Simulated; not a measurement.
# Cu3O7LaBa2, PBE: a self-consistent calculation at fixed positions

Program: an electronic-structure code (development build), plane waves with its own PAW datasets. The cell is a slab in vacuum. It was generated, and needn't be a real material.

## Input

Lengths are in Å, energies in eV and positions fractional. Keys for the starting density, mixing and convergence are left out.

```yaml
crystal:
  lattice:
    - [3.722374, 0.0, 0.0]
    - [0.307157, -11.210465, 0.0]
    - [0.0, 0.0, 13.589701]
  atoms:
    - { symbol: Cu, position: [0.957912, 0.01679, 0.205464] }
    - { symbol: O, position: [0.986394, 0.996007, 0.060157] }
    - { symbol: La, position: [0.503962, 0.487542, 0.078536] }
    - { symbol: O, position: [0.477396, 0.357603, 0.215878] }
    - { symbol: O, position: [0.440393, 0.629268, 0.218265] }
    - { symbol: O, position: [0.973309, 0.345527, 0.072204] }
    - { symbol: O, position: [0.018907, 0.640418, 0.079528] }
    - { symbol: Cu, position: [0.946012, 0.33768, 0.197442] }
    - { symbol: Cu, position: [0.944781, 0.648268, 0.218347] }
    - { symbol: O, position: [0.995295, 0.165252, 0.205619] }
    - { symbol: O, position: [0.012136, 0.819496, 0.231769] }
    - { symbol: Ba, position: [0.528565, 0.162156, 0.0833] }
    - { symbol: Ba, position: [0.497004, 0.819218, 0.074001] }
kpoints:
  mp_grid: { grid: [5, 2, 1], shift: [0.5, 0.5, 0.0] }
magnetization:
  spin_polarized: false
scf:
  occupations: { method: cold, width: 0.0146 }
  lower_state_search: "off"
hamiltonian:
  pseudopotentials: { kind: paw }
  xc: pbe
basis:
  ecutwfc: 420
```

## Result

- Free energy: -41995.0240 eV per cell, -3230.3865 eV per atom (its zero depends on the PAW datasets)
- Energy extrapolated to zero smearing: -41995.0234 eV per cell
- Valence electrons: 130
- k-points at the start of the run: 5
- Spin: not polarised

Electrons near each atom are the smooth valence density's integral over a sphere (radii in Å: Cu 1.40, O 0.95, La 1.40, Ba 1.40). The spheres may overlap, only waves up to 11 Å⁻¹ are summed, and the values aren't ionic charges.

| Atom | Electrons |
|---|---|
| Cu 1 | 19.20 |
| O 2 | 5.59 |
| La 3 | 8.36 |
| O 4 | 5.66 |
| O 5 | 5.62 |
| O 6 | 5.77 |
| O 7 | 5.63 |
| Cu 8 | 19.94 |
| Cu 9 | 19.27 |
| O 10 | 5.77 |
| O 11 | 5.47 |
| Ba 12 | 7.55 |
| Ba 13 | 7.41 |

Long-wave Fourier components of the smooth valence density, as its integral over the cell times exp(-iG·r), in electrons:

| h k l | d, Å | Re | Im |
|---|---|---|---|
| 0 0 1 | 13.590 | 61.2 | -99.0 |
| 0 1 0 | 11.210 | -7.12 | -3.34 |
| 0 1 1 | 8.648 | -5.08 | 2.26 |
| 0 1 -1 | 8.648 | -0.23 | -10.1 |
| 0 0 2 | 6.795 | -42.3 | -70.1 |
| 0 1 2 | 5.811 | -3.19 | 3.80 |
| 0 1 -2 | 5.811 | 10.5 | -4.21 |
| 0 2 0 | 5.605 | -1.24 | -5.13 |
| 0 2 1 | 5.182 | -3.69 | 3.45 |
| 0 2 -1 | 5.182 | 8.19 | -2.67 |
| 0 0 3 | 4.530 | -41.8 | 16.5 |
| 0 2 2 | 4.324 | 4.87 | 6.04 |
| 0 2 -2 | 4.324 | 6.53 | 7.81 |
| 0 1 3 | 4.200 | -0.66 | 6.85 |

This state isn't known to be the ground state.
